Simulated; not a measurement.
# Fe2Cu3S2O2, PBE: a self-consistent calculation at fixed positions

Program: an electronic-structure code (development build), plane waves with its own PAW datasets. The cell is a known structure type with other elements put in, at an estimated volume. It was generated, and needn't be a real material.

## Input

Lengths are in Å, energies in eV and positions fractional. Keys for the starting density, mixing and convergence are left out.

```yaml
crystal:
  lattice:
    - [0.0, 3.522408, 0.0]
    - [3.522408, 0.0, 0.0]
    - [1.761204, 1.761204, -8.184881]
  atoms:
    - { symbol: Fe, position: [0.5921, 0.5921, 0.8158] }
    - { symbol: Fe, position: [0.4079, 0.4079, 0.1842] }
    - { symbol: Cu, position: [0.0, 0.0, 0.0] }
    - { symbol: S, position: [0.171, 0.171, 0.658] }
    - { symbol: S, position: [0.829, 0.829, 0.342] }
    - { symbol: Cu, position: [0.25, 0.75, 0.5] }
    - { symbol: Cu, position: [0.75, 0.25, 0.5] }
    - { symbol: O, position: [0.0, 0.5, 0.0] }
    - { symbol: O, position: [0.5, 0.0, 0.0] }
kpoints:
  mp_grid: { grid: [5, 5, 3], shift: [0.0, 0.0, 0.5] }
magnetization:
  spin_polarized: false
scf:
  occupations: { method: gaussian, width: 0.107 }
  lower_state_search: "off"
hamiltonian:
  pseudopotentials: { kind: paw }
  xc: pbe
basis:
  ecutwfc: 420
```

## Result

- Free energy: -31765.9258 eV per cell, -3529.5473 eV per atom (its zero depends on the PAW datasets)
- Energy extrapolated to zero smearing: -31765.8786 eV per cell
- Valence electrons: 113
- k-points at the start of the run: 24
- Spin: not polarised

Electrons near each atom are the smooth valence density's integral over a sphere (radii in Å: Fe 1.40, Cu 1.40, S 1.32, O 0.95). The spheres may overlap, only waves up to 11 Å⁻¹ are summed, and the values aren't ionic charges.

| Atom | Electrons |
|---|---|
| Fe 1 | 15.12 |
| Fe 2 | 15.12 |
| Cu 3 | 20.67 |
| S 4 | 5.75 |
| S 5 | 5.75 |
| Cu 6 | 19.49 |
| Cu 7 | 19.49 |
| O 8 | 5.75 |
| O 9 | 5.75 |

Long-wave Fourier components of the smooth valence density, as its integral over the cell times exp(-iG·r), in electrons:

| h k l | d, Å | Re | Im |
|---|---|---|---|
| 0 0 1 | 8.185 | -0.38 | 0.00 |
| 0 0 2 | 4.092 | 38.0 | 0.00 |
| 0 1 0 | 3.444 | -2.12 | 0.00 |
| 0 1 1 | 3.444 | -2.12 | 0.00 |
| 1 0 0 | 3.444 | -2.12 | 0.00 |
| 1 0 1 | 3.444 | -2.12 | 0.00 |
| 0 1 2 | 2.959 | 13.0 | 0.00 |
| 0 1 -1 | 2.959 | 13.0 | 0.00 |
| 1 0 2 | 2.959 | 13.0 | 0.00 |
| 1 0 -1 | 2.959 | 13.0 | 0.00 |
| 0 0 3 | 2.728 | -21.9 | 0.00 |
| 1 1 1 | 2.491 | 2.95 | 0.00 |
| 1 -1 0 | 2.491 | 2.95 | 0.00 |
| 0 1 3 | 2.398 | 33.9 | 0.00 |

This state isn't known to be the ground state.
